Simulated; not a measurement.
# PbAuHo, PBE: a self-consistent calculation at fixed positions

Program: an electronic-structure code (development build), plane waves with its own PAW datasets. The cell is strained, with displaced atoms. It was generated, and needn't be a real material.

## Input

Lengths are in Å, energies in eV and positions fractional. Keys for the starting density, mixing and convergence are left out.

```yaml
crystal:
  lattice:
    - [0.008984, 3.261046, 3.31549]
    - [3.255511, -0.005248, 3.329722]
    - [3.27668, 3.296447, -0.026417]
  atoms:
    - { symbol: Pb, position: [0.980775, 0.02646, 0.001312] }
    - { symbol: Au, position: [0.212254, 0.265131, 0.255906] }
    - { symbol: Ho, position: [0.477968, 0.500307, 0.509523] }
kpoints:
  mp_grid: { grid: [5, 5, 5], shift: [0.5, 0.0, 0.0] }
magnetization:
  spin_polarized: false
scf:
  occupations: { method: fermi_dirac }
  lower_state_search: "off"
hamiltonian:
  pseudopotentials: { kind: paw }
  xc: pbe
basis:
  ecutwfc: 420
```

## Result

- Free energy: -36374.1203 eV per cell, -12124.7068 eV per atom (its zero depends on the PAW datasets)
- Energy extrapolated to zero smearing: -36373.7633 eV per cell
- Valence electrons: 54
- k-points at the start of the run: 63
- Spin: not polarised

Electrons near each atom are the smooth valence density's integral over a sphere (radii in Å: Pb 1.40, Au 1.40, Ho 1.40). The spheres may overlap, only waves up to 11 Å⁻¹ are summed, and the values aren't ionic charges.

| Atom | Electrons |
|---|---|
| Pb 1 | 12.23 |
| Au 2 | 18.10 |
| Ho 3 | 19.06 |

Long-wave Fourier components of the smooth valence density, as its integral over the cell times exp(-iG·r), in electrons:

| h k l | d, Å | Re | Im |
|---|---|---|---|
| 0 0 1 | 3.834 | -6.83 | -13.1 |
| 0 1 0 | 3.801 | -7.79 | -15.4 |
| 1 1 1 | 3.793 | -7.75 | 12.2 |
| 1 0 0 | 3.779 | -2.98 | -14.5 |
| 1 1 0 | 3.336 | 10.1 | -0.21 |
| 1 0 1 | 3.281 | 10.1 | -0.46 |
| 0 1 1 | 3.261 | 9.87 | -0.64 |
| 0 1 -1 | 2.354 | 25.5 | -0.73 |
| 1 0 -1 | 2.336 | 24.8 | 5.29 |
| 1 2 1 | 2.328 | 25.1 | -0.26 |
| 2 1 1 | 2.325 | 24.5 | 5.69 |
| 1 1 2 | 2.324 | 25.2 | 0.45 |
| 1 -1 0 | 2.303 | 24.2 | 5.88 |
| 1 1 -1 | 2.015 | -3.78 | -8.92 |

This state isn't known to be the ground state.
